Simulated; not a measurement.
# PBO4, PBE: a self-consistent calculation at fixed positions

Program: an electronic-structure code (development build), plane waves with its own PAW datasets. The cell is strained, with displaced atoms. It was generated, and needn't be a real material.

## Input

Lengths are in Å, energies in eV and positions fractional. Keys for the starting density, mixing and convergence are left out.

```yaml
crystal:
  lattice:
    - [-0.002061, 4.330692, 0.026935]
    - [4.350915, -0.002061, -0.022681]
    - [2.191809, 2.143673, -3.371609]
  atoms:
    - { symbol: P, position: [0.030275, 0.002904, 0.994596], spin: 0.1667 }
    - { symbol: B, position: [0.788876, 0.250594, 0.481942], spin: 0.1667 }
    - { symbol: O, position: [0.388545, 0.300344, 0.715401], spin: 0.1667 }
    - { symbol: O, position: [0.72204, 0.145199, 0.258108], spin: 0.1667 }
    - { symbol: O, position: [0.899739, 0.983646, 0.739308], spin: 0.1667 }
    - { symbol: O, position: [0.019245, 0.635713, 0.242371], spin: 0.1667 }
kpoints:
  mp_grid: { grid: [5, 5, 5], shift: [0.0, 0.0, 0.0] }
magnetization:
  spin_polarized: true
scf:
  occupations: { method: fermi_dirac, width: 0.0466 }
hamiltonian:
  pseudopotentials: { kind: paw }
  xc: pbe
basis:
  ecutwfc: 420
total_charge: -1.0
```

## Result

- Free energy: -3173.2122 eV per cell, -528.8687 eV per atom (its zero depends on the PAW datasets)
- Energy extrapolated to zero smearing: -3173.2058 eV per cell
- Valence electrons: 33
- k-points at the start of the run: 63
- Spin: collinear
- Total spin moment of the cell: about 0.7 μB

Electrons near each atom are the smooth valence density's integral over a sphere (radii in Å: P 1.39, B 1.15, O 0.95). The spheres may overlap, only waves up to 11 Å⁻¹ are summed, and the values aren't ionic charges. The spin moments are the program's own, from other spheres that don't overlap.

| Atom | Electrons | Spin moment, μB |
|---|---|---|
| P 1 | 10.15 | 0.04 |
| B 2 | 4.75 | 0.05 |
| O 3 | 6.02 | 0.04 |
| O 4 | 5.98 | 0.06 |
| O 5 | 6.07 | 0.01 |
| O 6 | 6.19 | 0.02 |

Long-wave Fourier components of the smooth valence density, as its integral over the cell times exp(-iG·r), in electrons:

| h k l | d, Å | Re | Im |
|---|---|---|---|
| 0 1 1 | 3.674 | 5.60 | 6.42 |
| 1 0 0 | 3.665 | 6.80 | 4.98 |
| 0 1 0 | 3.639 | 5.40 | -5.98 |
| 1 0 1 | 3.624 | 7.25 | -5.37 |
| 0 0 1 | 3.373 | -0.73 | -0.29 |
| 1 -1 0 | 3.071 | 0.91 | -1.07 |
| 1 1 1 | 3.068 | 0.23 | -0.11 |
| 1 -1 -1 | 2.289 | 1.28 | -12.3 |
| 1 1 0 | 2.271 | 3.02 | 11.0 |
| 1 1 2 | 2.268 | 1.22 | -10.5 |
| 1 -1 1 | 2.253 | -0.21 | 11.7 |
| 0 2 1 | 2.175 | -7.75 | 1.55 |
| 2 0 1 | 2.165 | -7.24 | 0.09 |
| 0 1 2 | 2.006 | -2.27 | 2.42 |

This state isn't known to be the ground state.
